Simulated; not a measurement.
# Pd5CeLi3BrO, PBE: a self-consistent calculation at fixed positions

Program: an electronic-structure code (development build), plane waves with its own PAW datasets. The cell is a stack of two films. It was generated, and needn't be a real material.

## Input

Lengths are in Å, energies in eV and positions fractional. Keys for the starting density, mixing and convergence are left out.

```yaml
crystal:
  lattice:
    - [4.804668, -0.105199, 0.028416]
    - [-0.091856, 4.01658, -0.071801]
    - [0.057907, -0.167572, 9.609692]
  atoms:
    - { symbol: Pd, position: [0.992357, 0.865294, 0.259639] }
    - { symbol: Pd, position: [0.536036, 0.859794, 0.468735] }
    - { symbol: Ce, position: [0.542219, 0.864206, 0.095731] }
    - { symbol: Pd, position: [0.255784, 0.382932, 0.364882] }
    - { symbol: Pd, position: [0.76398, 0.362141, 0.373506] }
    - { symbol: Pd, position: [0.018672, 0.379765, 0.111267] }
    - { symbol: Li, position: [0.950995, 0.494078, 0.698112] }
    - { symbol: Li, position: [0.405183, 0.986499, 0.698451] }
    - { symbol: Li, position: [0.410593, 0.44513, 0.865804] }
    - { symbol: Br, position: [0.903281, 0.970929, 0.858522] }
    - { symbol: O, position: [0.390843, 0.453917, 0.702938] }
kpoints:
  mp_grid: { grid: [4, 5, 2], shift: [0.0, 0.5, 0.0] }
magnetization:
  spin_polarized: false
scf:
  occupations: { method: fermi_dirac }
  lower_state_search: "off"
hamiltonian:
  pseudopotentials: { kind: paw }
  xc: pbe
basis:
  ecutwfc: 420
```

## Result

- Free energy: -45406.0232 eV per cell, -4127.8203 eV per atom (its zero depends on the PAW datasets)
- Energy extrapolated to zero smearing: -45405.8280 eV per cell
- Valence electrons: 124
- k-points at the start of the run: 22
- Spin: not polarised

Electrons near each atom are the smooth valence density's integral over a sphere (radii in Å: Pd 1.40, Ce 1.40, Li 1.40, Br 1.40, O 0.95). The spheres may overlap, only waves up to 11 Å⁻¹ are summed, and the values aren't ionic charges.

| Atom | Electrons |
|---|---|
| Pd 1 | 17.74 |
| Pd 2 | 17.41 |
| Ce 3 | 9.39 |
| Pd 4 | 17.61 |
| Pd 5 | 17.75 |
| Pd 6 | 17.49 |
| Li 7 | 2.71 |
| Li 8 | 3.30 |
| Li 9 | 4.17 |
| Br 10 | 6.16 |
| O 11 | 5.62 |

Long-wave Fourier components of the smooth valence density, as its integral over the cell times exp(-iG·r), in electrons:

| h k l | d, Å | Re | Im |
|---|---|---|---|
| 0 0 1 | 9.605 | -17.0 | -44.9 |
| 0 0 2 | 4.802 | -7.41 | 16.4 |
| 1 0 0 | 4.801 | 6.50 | 1.82 |
| 1 0 1 | 4.313 | 23.4 | -21.1 |
| 1 0 -1 | 4.276 | 16.4 | 18.2 |
| 0 1 0 | 4.012 | -9.98 | -4.67 |
| 0 1 -1 | 3.749 | 6.09 | -4.38 |
| 0 1 1 | 3.657 | -1.96 | 3.26 |
| 1 0 2 | 3.414 | -25.5 | -0.44 |
| 1 0 -2 | 3.377 | -16.6 | 13.3 |
| 0 0 3 | 3.202 | 6.07 | -28.3 |
| 1 -1 0 | 3.148 | -2.65 | 19.7 |
| 0 1 -2 | 3.133 | -3.72 | 5.19 |
| 0 1 2 | 3.027 | 10.4 | -1.62 |

This state isn't known to be the ground state.
